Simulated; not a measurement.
# Ni4Y2As4, PBE: a self-consistent calculation at fixed positions

Program: an electronic-structure code (development build), plane waves with its own PAW datasets. The cell is a known structure type with other elements put in, then strained and with its atoms displaced. It was generated, and needn't be a real material.

## Input

Lengths are in Å, energies in eV and positions fractional. Keys for the starting density, mixing and convergence are left out.

```yaml
crystal:
  lattice:
    - [4.143942, 0.03156, 0.06367]
    - [0.03156, 4.175476, 0.018487]
    - [0.151982, 0.044128, 10.226559]
  atoms:
    - { symbol: Ni, position: [0.768661, 0.264768, 0.996562] }
    - { symbol: Ni, position: [0.245628, 0.732296, 0.993301] }
    - { symbol: Ni, position: [0.254275, 0.250566, 0.62388] }
    - { symbol: Ni, position: [0.758008, 0.763333, 0.377377] }
    - { symbol: "Y", position: [0.252145, 0.241121, 0.254028] }
    - { symbol: "Y", position: [0.743601, 0.767221, 0.741888] }
    - { symbol: As, position: [0.756701, 0.232808, 0.494325] }
    - { symbol: As, position: [0.241232, 0.745658, 0.50212] }
    - { symbol: As, position: [0.269479, 0.243254, 0.866987] }
    - { symbol: As, position: [0.740567, 0.749442, 0.127564] }
kpoints:
  mp_grid: { grid: [4, 4, 2], shift: [0.5, 0.5, 0.0] }
magnetization:
  spin_polarized: false
scf:
  occupations: { method: fermi_dirac }
  lower_state_search: "off"
hamiltonian:
  pseudopotentials: { kind: paw }
  xc: pbe
basis:
  ecutwfc: 420
```

## Result

- Free energy: -50487.9552 eV per cell, -5048.7955 eV per atom (its zero depends on the PAW datasets)
- Energy extrapolated to zero smearing: -50487.8470 eV per cell
- Valence electrons: 154
- k-points at the start of the run: 16
- Spin: not polarised

Electrons near each atom are the smooth valence density's integral over a sphere (radii in Å: Ni 1.38, Y 1.40, As 1.40). The spheres may overlap, only waves up to 11 Å⁻¹ are summed, and the values aren't ionic charges.

| Atom | Electrons |
|---|---|
| Ni 1 | 17.65 |
| Ni 2 | 17.65 |
| Ni 3 | 17.88 |
| Ni 4 | 17.91 |
| Y 5 | 8.77 |
| Y 6 | 8.79 |
| As 7 | 14.29 |
| As 8 | 14.27 |
| As 9 | 14.27 |
| As 10 | 14.23 |

Long-wave Fourier components of the smooth valence density, as its integral over the cell times exp(-iG·r), in electrons:

| h k l | d, Å | Re | Im |
|---|---|---|---|
| 0 0 1 | 10.223 | 0.13 | 1.22 |
| 0 0 2 | 5.111 | 40.8 | 2.16 |
| 0 1 0 | 4.175 | 0.70 | -0.03 |
| 1 0 0 | 4.142 | 1.20 | -0.04 |
| 1 0 1 | 3.880 | 24.9 | -1.52 |
| 0 1 1 | 3.877 | 19.2 | -0.34 |
| 0 1 -1 | 3.854 | -28.5 | 0.30 |
| 1 0 -1 | 3.799 | -26.1 | 1.50 |
| 0 0 3 | 3.408 | 11.4 | 0.98 |
| 1 0 2 | 3.267 | -3.36 | 1.47 |
| 0 1 2 | 3.247 | -8.89 | 2.58 |
| 0 1 -2 | 3.220 | 2.94 | -0.57 |
| 1 0 -2 | 3.172 | 10.4 | 0.31 |
| 1 1 0 | 2.963 | -10.4 | 3.07 |

This state isn't known to be the ground state.
